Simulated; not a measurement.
# Se4In2Re, r2SCAN with spin-orbit coupling: a self-consistent calculation at fixed positions

Program: an electronic-structure code (development build), plane waves with its own PAW datasets. The cell is a known structure type with other elements put in, at an estimated volume. It was generated, and needn't be a real material.

## Input

Lengths are in Å, energies in eV and positions fractional. Keys for the starting density, mixing and convergence are left out.

```yaml
crystal:
  lattice:
    - [0.0, 5.672496, 0.0]
    - [5.672496, 0.0, 0.0]
    - [2.836248, 2.836248, -5.671503]
  atoms:
    - { symbol: Se, position: [0.35, 0.39, 0.74] }
    - { symbol: Se, position: [0.61, 0.09, 0.26] }
    - { symbol: Se, position: [0.91, 0.87, 0.74] }
    - { symbol: Se, position: [0.13, 0.65, 0.26] }
    - { symbol: In, position: [0.75, 0.25, 0.5] }
    - { symbol: Re, position: [0.0, 0.0, 0.0], spin: 2, spin_axis: [0.4498, 0.69654, -0.55903] }
    - { symbol: In, position: [0.5, 0.5, 0.0] }
kpoints:
  mp_grid: { grid: [4, 4, 3], shift: [0.0, 0.0, 0.5] }
magnetization:
  noncollinear: true
  spin_orbit: true
scf:
  occupations: { method: gaussian, width: 0.0231 }
hamiltonian:
  pseudopotentials: { kind: paw_fr }
  xc: r2scan
basis:
  ecutwfc: 500
```

## Result

- Free energy: -43960.7392 eV per cell, -6280.1056 eV per atom (its zero depends on the PAW datasets)
- Energy extrapolated to zero smearing: -43960.7391 eV per cell
- Valence electrons: 105
- k-points at the start of the run: 48
- Spin: spinor wavefunctions
- Total spin moment of the cell: about (0.5, 0.7, -0.5) μB

Electrons near each atom are the smooth valence density's integral over a sphere (radii in Å: Se 1.40, In 1.40, Re 1.40). The spheres may overlap, only waves up to 11 Å⁻¹ are summed, and the values aren't ionic charges. The spin moments are the program's own, under a smooth weight round each atom that overlaps its neighbours', so an atom can show some of a neighbour's spin and they needn't add up to the total.

| Atom | Electrons | Spin moment (x, y, z), μB |
|---|---|---|
| Se 1 | 15.19 | 0.01, 0.01, -0.01 |
| Se 2 | 15.19 | 0.01, 0.01, -0.01 |
| Se 3 | 15.19 | 0.01, 0.01, -0.01 |
| Se 4 | 15.19 | 0.01, 0.01, -0.01 |
| In 5 | 11.60 | 0.01, 0.01, -0.01 |
| Re 6 | 13.69 | 0.20, 0.30, -0.24 |
| In 7 | 11.60 | 0.01, 0.03, -0.02 |

Long-wave Fourier components of the smooth valence density, as its integral over the cell times exp(-iG·r), in electrons:

| h k l | d, Å | Re | Im |
|---|---|---|---|
| 0 0 1 | 5.671 | 8.89 | 0.00 |
| 0 1 0 | 5.074 | 3.94 | -5.29 |
| 0 1 1 | 5.074 | 3.93 | 5.28 |
| 1 0 0 | 5.074 | 3.94 | 5.28 |
| 1 0 1 | 5.074 | 3.93 | -5.28 |
| 1 1 1 | 4.011 | 9.82 | 0.00 |
| 1 -1 0 | 4.011 | 9.82 | 0.00 |
| 1 1 0 | 3.275 | 25.2 | 45.1 |
| 1 1 2 | 3.275 | 25.2 | -45.1 |
| 1 -1 1 | 3.275 | 25.2 | 45.1 |
| 1 -1 -1 | 3.275 | 25.2 | -45.1 |
| 0 1 2 | 3.146 | -1.34 | -11.3 |
| 0 1 -1 | 3.146 | -1.34 | 11.3 |
| 1 0 2 | 3.146 | -1.34 | 11.3 |

This state isn't known to be the ground state.
